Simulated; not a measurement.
# CaPb3, PBE: a self-consistent calculation at fixed positions

Program: an electronic-structure code (development build), plane waves with its own PAW datasets. The cell matches entry 5910096 of the Crystallography Open Database, at 1.005 times its volume per atom.

## Input

Lengths are in Å, energies in eV and positions fractional. Keys for the starting density, mixing and convergence are left out.

```yaml
crystal:
  lattice:
    - [4.898608, 0.0, 0.0]
    - [0.0, 4.898608, 0.0]
    - [0.0, 0.0, 4.898608]
  atoms:
    - { symbol: Ca, position: [0.0, 0.0, 0.0] }
    - { symbol: Pb, position: [0.0, 0.5, 0.5] }
    - { symbol: Pb, position: [0.5, 0.0, 0.5] }
    - { symbol: Pb, position: [0.5, 0.5, 0.0] }
kpoints:
  mp_grid: { grid: [4, 4, 4], shift: [0.5, 0.5, 0.5] }
magnetization:
  spin_polarized: false
scf:
  occupations: { method: fermi_dirac }
  lower_state_search: "off"
hamiltonian:
  pseudopotentials: { kind: paw }
  xc: pbe
basis:
  ecutwfc: 420
```

## Result

- Free energy: -37537.5034 eV per cell, -9384.3759 eV per atom (its zero depends on the PAW datasets)
- Energy extrapolated to zero smearing: -37537.4689 eV per cell
- Valence electrons: 52
- k-points at the start of the run: 4
- Spin: not polarised

Electrons near each atom are the smooth valence density's integral over a sphere (radii in Å: Ca 1.40, Pb 1.40). The spheres may overlap, only waves up to 11 Å⁻¹ are summed, and the values aren't ionic charges.

| Atom | Electrons |
|---|---|
| Ca 1 | 8.42 |
| Pb 2 | 12.02 |
| Pb 3 | 12.02 |
| Pb 4 | 12.02 |

Long-wave Fourier components of the smooth valence density, as its integral over the cell times exp(-iG·r), in electrons:

| h k l | d, Å | Re | Im |
|---|---|---|---|
| 0 0 1 | 4.899 | -3.15 | 0.00 |
| 0 1 0 | 4.899 | -3.15 | 0.00 |
| 1 0 0 | 4.899 | -3.15 | 0.00 |
| 0 1 1 | 3.464 | -2.39 | 0.00 |
| 0 1 -1 | 3.464 | -2.39 | 0.00 |
| 1 0 1 | 3.464 | -2.39 | 0.00 |
| 1 0 -1 | 3.464 | -2.39 | 0.00 |
| 1 1 0 | 3.464 | -2.39 | 0.00 |
| 1 -1 0 | 3.464 | -2.39 | 0.00 |
| 1 1 1 | 2.828 | 26.2 | 0.00 |
| 1 1 -1 | 2.828 | 26.2 | 0.00 |
| 1 -1 1 | 2.828 | 26.2 | 0.00 |
| 1 -1 -1 | 2.828 | 26.2 | 0.00 |
| 0 0 2 | 2.449 | 22.1 | 0.00 |

This state isn't known to be the ground state.
